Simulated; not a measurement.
# NSO2SiH5, a composed functional: a self-consistent calculation at fixed positions

Program: an electronic-structure code (development build), plane waves with its own PAW datasets. The system is an isolated atom, molecule or cluster in a periodic box.

## Input

Lengths are in Å, energies in eV and positions fractional. Keys for the starting density, mixing and convergence are left out.

```yaml
crystal:
  lattice:
    - [13.879776, 0.0, 0.0]
    - [0.0, 14.283097, 0.0]
    - [0.0, 0.0, 13.082412]
  atoms:
    - { symbol: "N", position: [0.55595547, 0.502239782, 0.570558478] }
    - { symbol: S, position: [0.634423084, 0.45751985, 0.481695668] }
    - { symbol: O, position: [0.572412031, 0.355253879, 0.462229307] }
    - { symbol: Si, position: [0.464381697, 0.55707578, 0.491077034] }
    - { symbol: O, position: [0.36592948, 0.479545941, 0.497330112] }
    - { symbol: H, position: [0.533443538, 0.454455265, 0.612141424] }
    - { symbol: H, position: [0.523323705, 0.368569532, 0.412985673] }
    - { symbol: H, position: [0.494297726, 0.56683299, 0.387858576] }
    - { symbol: H, position: [0.43514117, 0.644746121, 0.533684886] }
    - { symbol: H, position: [0.365576916, 0.439995408, 0.435533498] }
kpoints:
  mp_grid: { grid: [1, 1, 1], shift: [0.0, 0.0, 0.0] }
magnetization:
  spin_polarized: false
scf:
  occupations: { method: fermi_dirac }
  lower_state_search: "off"
hamiltonian:
  pseudopotentials: { kind: paw }
  xc:
    exchange: { pbe: { weight: 1.0, kappa: 0.701, mu: 0.2468 } }
    correlation: pbesol
basis:
  ecutwfc: 420
```

## Result

- Free energy: -3155.9042 eV per cell, -315.5904 eV per atom (its zero depends on the PAW datasets)
- Energy extrapolated to zero smearing: -3155.9042 eV per cell
- Valence electrons: 32
- k-points at the start of the run: 1
- Spin: not polarised

Electrons near each atom are the smooth valence density's integral over a sphere (radii in Å: N 1.02, S 1.32, O 0.95, Si 1.40, H 0.66). The spheres may overlap, only waves up to 11 Å⁻¹ are summed, and the values aren't ionic charges.

| Atom | Electrons |
|---|---|
| N 1 | 5.37 |
| S 2 | 5.92 |
| O 3 | 5.86 |
| Si 4 | 4.66 |
| O 5 | 5.85 |
| H 6 | 1.14 |
| H 7 | 1.08 |
| H 8 | 0.77 |
| H 9 | 0.77 |
| H 10 | 1.00 |

Long-wave Fourier components of the smooth valence density, as its integral over the cell times exp(-iG·r), in electrons:

| h k l | d, Å | Re | Im |
|---|---|---|---|
| 0 1 0 | 14.283 | -27.5 | -5.74 |
| 1 0 0 | 13.880 | -25.7 | 2.62 |
| 0 0 1 | 13.082 | -29.7 | -0.78 |
| 1 1 0 | 9.954 | 24.9 | 2.84 |
| 1 -1 0 | 9.954 | 18.7 | -5.94 |
| 0 1 1 | 9.647 | 24.0 | 5.57 |
| 0 1 -1 | 9.647 | 26.8 | 5.41 |
| 1 0 1 | 9.520 | 23.7 | -1.75 |
| 1 0 -1 | 9.520 | 23.6 | -2.64 |
| 1 1 1 | 7.922 | -21.5 | -3.37 |
| 1 1 -1 | 7.922 | -24.4 | -2.67 |
| 1 -1 1 | 7.922 | -18.0 | 6.09 |
| 1 -1 -1 | 7.922 | -16.2 | 4.70 |
| 0 2 0 | 7.141 | 17.3 | 7.64 |

This state isn't known to be the ground state.
